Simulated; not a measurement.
# O6TaYBa2, r2SCAN: a self-consistent calculation at fixed positions

Program: an electronic-structure code (development build), plane waves with its own PAW datasets. The cell is disordered. It was generated, and needn't be a real material.

## Input

Lengths are in Å, energies in eV and positions fractional. Keys for the starting density, mixing and convergence are left out.

```yaml
crystal:
  lattice:
    - [4.884767, -0.479367, -0.645717]
    - [0.293897, 5.56226, -0.499376]
    - [-0.242919, 0.501027, 5.470232]
  atoms:
    - { symbol: O, position: [0.85563, 0.451885, 0.609466] }
    - { symbol: O, position: [0.154233, 0.678475, 0.734073] }
    - { symbol: O, position: [0.12124, 0.402011, 0.823755] }
    - { symbol: O, position: [0.334846, 0.507037, 0.242745] }
    - { symbol: Ta, position: [0.757875, 0.738675, 0.859525] }
    - { symbol: O, position: [0.999353, 0.640988, 0.443392] }
    - { symbol: O, position: [0.393639, 0.620924, 0.578624] }
    - { symbol: "Y", position: [0.312702, 0.904205, 0.098779] }
    - { symbol: Ba, position: [0.448431, 0.179518, 0.618393] }
    - { symbol: Ba, position: [0.850706, 0.277631, 0.178223] }
kpoints:
  mp_grid: { grid: [4, 3, 4], shift: [0.5, 0.0, 0.0] }
magnetization:
  spin_polarized: false
scf:
  occupations: { method: fermi_dirac }
  lower_state_search: "off"
hamiltonian:
  pseudopotentials: { kind: paw }
  xc: r2scan
basis:
  ecutwfc: 500
```

## Result

- Free energy: -29122.9601 eV per cell, -2912.2960 eV per atom (its zero depends on the PAW datasets)
- Energy extrapolated to zero smearing: -29122.8454 eV per cell
- Valence electrons: 80
- k-points at the start of the run: 24
- Spin: not polarised

Electrons near each atom are the smooth valence density's integral over a sphere (radii in Å: O 0.95, Ta 1.40, Y 1.40, Ba 1.40). The spheres may overlap, only waves up to 11 Å⁻¹ are summed, and the values aren't ionic charges.

| Atom | Electrons |
|---|---|
| O 1 | 5.68 |
| O 2 | 5.71 |
| O 3 | 5.60 |
| O 4 | 5.52 |
| Ta 5 | 11.18 |
| O 6 | 5.55 |
| O 7 | 5.59 |
| Y 8 | 9.13 |
| Ba 9 | 7.60 |
| Ba 10 | 7.57 |

Long-wave Fourier components of the smooth valence density, as the integral over the cell of the density times exp(-iG·r), in electrons:

| h k l | d, Å | Re | Im |
|---|---|---|---|
| 0 1 0 | 5.589 | -17.0 | 10.4 |
| 0 0 1 | 5.406 | -0.53 | 10.3 |
| 1 0 0 | 4.865 | 3.66 | -6.16 |
| 1 0 -1 | 3.997 | 4.41 | -0.94 |
| 0 1 -1 | 3.899 | 16.7 | 7.95 |
| 0 1 1 | 3.873 | 3.78 | -2.94 |
| 1 -1 0 | 3.732 | -11.8 | -0.21 |
| 1 1 0 | 3.610 | -6.08 | 1.47 |
| 1 0 1 | 3.327 | -3.14 | 4.23 |
| 1 -1 -1 | 3.286 | 2.31 | 1.66 |
| 1 1 -1 | 3.217 | 1.24 | 5.06 |
| 1 -1 1 | 2.893 | 5.67 | 5.49 |
| 1 1 1 | 2.826 | -5.39 | -16.6 |
| 0 2 0 | 2.795 | -2.81 | -2.63 |

This state isn't known to be the ground state.
